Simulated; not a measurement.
# S4CdAl2, PBE: a self-consistent calculation at fixed positions

Program: an electronic-structure code (development build), plane waves with its own PAW datasets. The cell is a slab in vacuum. It was generated, and needn't be a real material.

## Input

Lengths are in Å, energies in eV and positions fractional. Keys for the starting density, mixing and convergence are left out.

```yaml
crystal:
  lattice:
    - [5.446043, 0.0, 0.0]
    - [0.061445, 5.534869, 0.0]
    - [0.0, 0.0, 12.895556]
  atoms:
    - { symbol: S, position: [0.534842, 0.552326, 0.138508] }
    - { symbol: S, position: [0.080136, 0.57235, 0.351514] }
    - { symbol: S, position: [0.017971, 0.074291, 0.136914] }
    - { symbol: S, position: [0.572358, 0.10773, 0.354253] }
    - { symbol: Cd, position: [0.818412, 0.841814, 0.24332] }
    - { symbol: Al, position: [0.80801, 0.315088, 0.036865] }
    - { symbol: Al, position: [0.341687, 0.363591, 0.236474] }
kpoints:
  mp_grid: { grid: [4, 3, 1], shift: [0.0, 0.0, 0.0] }
magnetization:
  spin_polarized: false
scf:
  occupations: { method: fermi_dirac }
  lower_state_search: "off"
hamiltonian:
  pseudopotentials: { kind: paw }
  xc: pbe
basis:
  ecutwfc: 420
```

## Result

- Free energy: -12937.7798 eV per cell, -1848.2543 eV per atom (its zero depends on the PAW datasets)
- Energy extrapolated to zero smearing: -12937.6862 eV per cell
- Valence electrons: 50
- k-points at the start of the run: 7
- Spin: not polarised

Electrons near each atom are the smooth valence density's integral over a sphere (radii in Å: S 1.32, Cd 1.40, Al 1.40). The spheres may overlap, only waves up to 11 Å⁻¹ are summed, and the values aren't ionic charges.

| Atom | Electrons |
|---|---|
| S 1 | 5.56 |
| S 2 | 5.16 |
| S 3 | 5.54 |
| S 4 | 5.15 |
| Cd 5 | 19.03 |
| Al 6 | 1.98 |
| Al 7 | 2.50 |

Long-wave Fourier components of the smooth valence density, as its integral over the cell times exp(-iG·r), in electrons:

| h k l | d, Å | Re | Im |
|---|---|---|---|
| 0 0 1 | 12.896 | 4.00 | -40.7 |
| 0 0 2 | 6.448 | -22.5 | -3.01 |
| 0 1 0 | 5.535 | 6.88 | 10.2 |
| 1 0 0 | 5.446 | 6.87 | 16.1 |
| 0 1 1 | 5.086 | 11.5 | -8.08 |
| 0 1 -1 | 5.086 | -11.7 | 6.75 |
| 1 0 1 | 5.017 | 15.6 | -4.08 |
| 1 0 -1 | 5.017 | -13.7 | 8.59 |
| 0 0 3 | 4.298 | -0.90 | 9.29 |
| 0 1 2 | 4.200 | -7.20 | -13.8 |
| 0 1 -2 | 4.200 | -8.62 | -12.5 |
| 1 0 2 | 4.160 | -3.53 | -13.5 |
| 1 0 -2 | 4.160 | -7.77 | -11.8 |
| 1 1 0 | 3.904 | -4.98 | 15.6 |

This state isn't known to be the ground state.
